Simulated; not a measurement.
# IrF6Ba, PBE with spin-orbit coupling: a self-consistent calculation at fixed positions

Program: an electronic-structure code (development build), plane waves with its own PAW datasets. The cell is strained, with displaced atoms. It was generated, and needn't be a real material.

## Input

Lengths are in Å, energies in eV and positions fractional. Keys for the starting density, mixing and convergence are left out.

```yaml
crystal:
  lattice:
    - [3.675396, 1.852755, 2.350548]
    - [-3.858945, 2.067606, 2.4412]
    - [0.094292, -4.144554, 2.593076]
  atoms:
    - { symbol: Ir, position: [0.984595, 0.018146, 0.005782], spin: 1, spin_axis: [0.01928, -0.84759, 0.5303] }
    - { symbol: F, position: [0.233186, 0.328112, 0.941557] }
    - { symbol: F, position: [0.930767, 0.228927, 0.331358] }
    - { symbol: F, position: [0.316805, 0.944128, 0.24077] }
    - { symbol: F, position: [0.757286, 0.678718, 0.080966] }
    - { symbol: F, position: [0.06767, 0.788474, 0.690624] }
    - { symbol: F, position: [0.661212, 0.07751, 0.759744] }
    - { symbol: Ba, position: [0.500233, 0.501437, 0.500111] }
kpoints:
  mp_grid: { grid: [4, 4, 4], shift: [0.5, 0.0, 0.5] }
magnetization:
  noncollinear: true
  spin_orbit: true
scf:
  occupations: { method: fermi_dirac }
hamiltonian:
  pseudopotentials: { kind: paw_fr }
  xc: pbe
basis:
  ecutwfc: 420
```

## Result

- Free energy: -22774.4799 eV per cell, -2846.8100 eV per atom (its zero depends on the PAW datasets)
- Energy extrapolated to zero smearing: -22774.4571 eV per cell
- Valence electrons: 69
- k-points at the start of the run: 64
- Spin: spinor wavefunctions
- Total spin moment of the cell: about (-0.1, -0.1, 0.0) μB

Electrons near each atom are the smooth valence density's integral over a sphere (radii in Å: Ir 1.40, F 0.96, Ba 1.40). The spheres may overlap, only waves up to 11 Å⁻¹ are summed, and the values aren't ionic charges. The spin moments are the program's own, under a smooth weight round each atom that overlaps its neighbours', so an atom can show some of a neighbour's spin and they needn't add up to the total.

| Atom | Electrons | Spin moment (x, y, z), μB |
|---|---|---|
| Ir 1 | 16.78 | -0.03, -0.03, 0.00 |
| F 2 | 6.81 | 0.02, 0.00, 0.00 |
| F 3 | 6.77 | -0.01, -0.03, 0.02 |
| F 4 | 6.69 | -0.02, 0.01, -0.02 |
| F 5 | 6.76 | 0.02, 0.00, 0.00 |
| F 6 | 6.74 | 0.00, -0.03, 0.02 |
| F 7 | 6.70 | -0.03, 0.01, -0.02 |
| Ba 8 | 7.31 | 0.00, 0.00, 0.00 |

Long-wave Fourier components of the smooth valence density, as its integral over the cell times exp(-iG·r), in electrons:

| h k l | d, Å | Re | Im |
|---|---|---|---|
| 0 1 0 | 4.882 | 15.3 | -2.22 |
| 0 0 1 | 4.848 | 13.9 | -0.92 |
| 1 0 0 | 4.636 | 13.5 | 0.94 |
| 1 -1 0 | 3.761 | 14.0 | 1.48 |
| 0 1 -1 | 3.665 | 12.0 | -0.96 |
| 1 0 -1 | 3.485 | 12.1 | 1.08 |
| 0 1 1 | 3.252 | 8.18 | -0.56 |
| 1 0 1 | 3.231 | 9.35 | -0.28 |
| 1 1 0 | 3.068 | 8.90 | -0.61 |
| 1 -1 1 | 3.016 | 15.7 | 0.47 |
| 1 -1 -1 | 2.929 | 14.3 | 3.39 |
| 1 1 -1 | 2.752 | 14.4 | -0.25 |
| 1 1 1 | 2.457 | -23.0 | 1.34 |
| 0 2 0 | 2.441 | 1.58 | -1.47 |

This state isn't known to be the ground state.
